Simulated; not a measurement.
# SrFe2As2, PBE: a self-consistent calculation at fixed positions

Program: an electronic-structure code (development build), plane waves with its own PAW datasets. The cell matches entry 9016523 of the Crystallography Open Database, at 0.996 times its volume per atom.

## Input

Lengths are in Å, energies in eV and positions fractional. Keys for the starting density, mixing and convergence are left out.

```yaml
crystal:
  lattice:
    - [-2.785779, 2.755416, 0.0]
    - [0.0, 2.755416, 6.140819]
    - [2.785779, 2.755416, 0.0]
  atoms:
    - { symbol: Sr, position: [0.0, 0.0, 0.0] }
    - { symbol: Fe, position: [0.75, 0.5, 0.25] }
    - { symbol: Fe, position: [0.25, 0.5, 0.75] }
    - { symbol: As, position: [0.6388, 0.7224, 0.6388] }
    - { symbol: As, position: [0.3612, 0.2776, 0.3612] }
kpoints:
  mp_grid: { grid: [5, 3, 5], shift: [0.0, 0.5, 0.0] }
magnetization:
  spin_polarized: false
scf:
  occupations: { method: fermi_dirac }
  lower_state_search: "off"
hamiltonian:
  pseudopotentials: { kind: paw }
  xc: pbe
basis:
  ecutwfc: 420
```

## Result

- Free energy: -22219.9856 eV per cell, -4443.9971 eV per atom (its zero depends on the PAW datasets)
- Energy extrapolated to zero smearing: -22219.8977 eV per cell
- Valence electrons: 72
- k-points at the start of the run: 24
- Spin: not polarised

Electrons near each atom are the smooth valence density's integral over a sphere (radii in Å: Sr 1.40, Fe 1.40, As 1.40). The spheres may overlap, only waves up to 11 Å⁻¹ are summed, and the values aren't ionic charges.

| Atom | Electrons |
|---|---|
| Sr 1 | 8.08 |
| Fe 2 | 15.89 |
| Fe 3 | 15.89 |
| As 4 | 14.37 |
| As 5 | 14.37 |

Long-wave Fourier components of the smooth valence density, as its integral over the cell times exp(-iG·r), in electrons:

| h k l | d, Å | Re | Im |
|---|---|---|---|
| 0 1 0 | 6.141 | -26.1 | 0.00 |
| 0 0 1 | 3.733 | -8.90 | 0.00 |
| 0 1 1 | 3.733 | -8.90 | 0.00 |
| 1 0 0 | 3.733 | -8.90 | 0.00 |
| 1 1 0 | 3.733 | -8.90 | 0.00 |
| 0 2 0 | 3.070 | 8.60 | 0.00 |
| 0 1 -1 | 2.831 | 20.9 | 0.00 |
| 0 2 1 | 2.831 | 20.9 | 0.00 |
| 1 2 0 | 2.831 | 20.9 | 0.00 |
| 1 -1 0 | 2.831 | 20.9 | 0.00 |
| 1 0 -1 | 2.786 | 1.48 | 0.00 |
| 1 1 1 | 2.755 | 1.42 | 0.00 |
| 1 1 -1 | 2.537 | 21.2 | 0.00 |
| 1 -1 -1 | 2.537 | 21.2 | 0.00 |

This state isn't known to be the ground state.
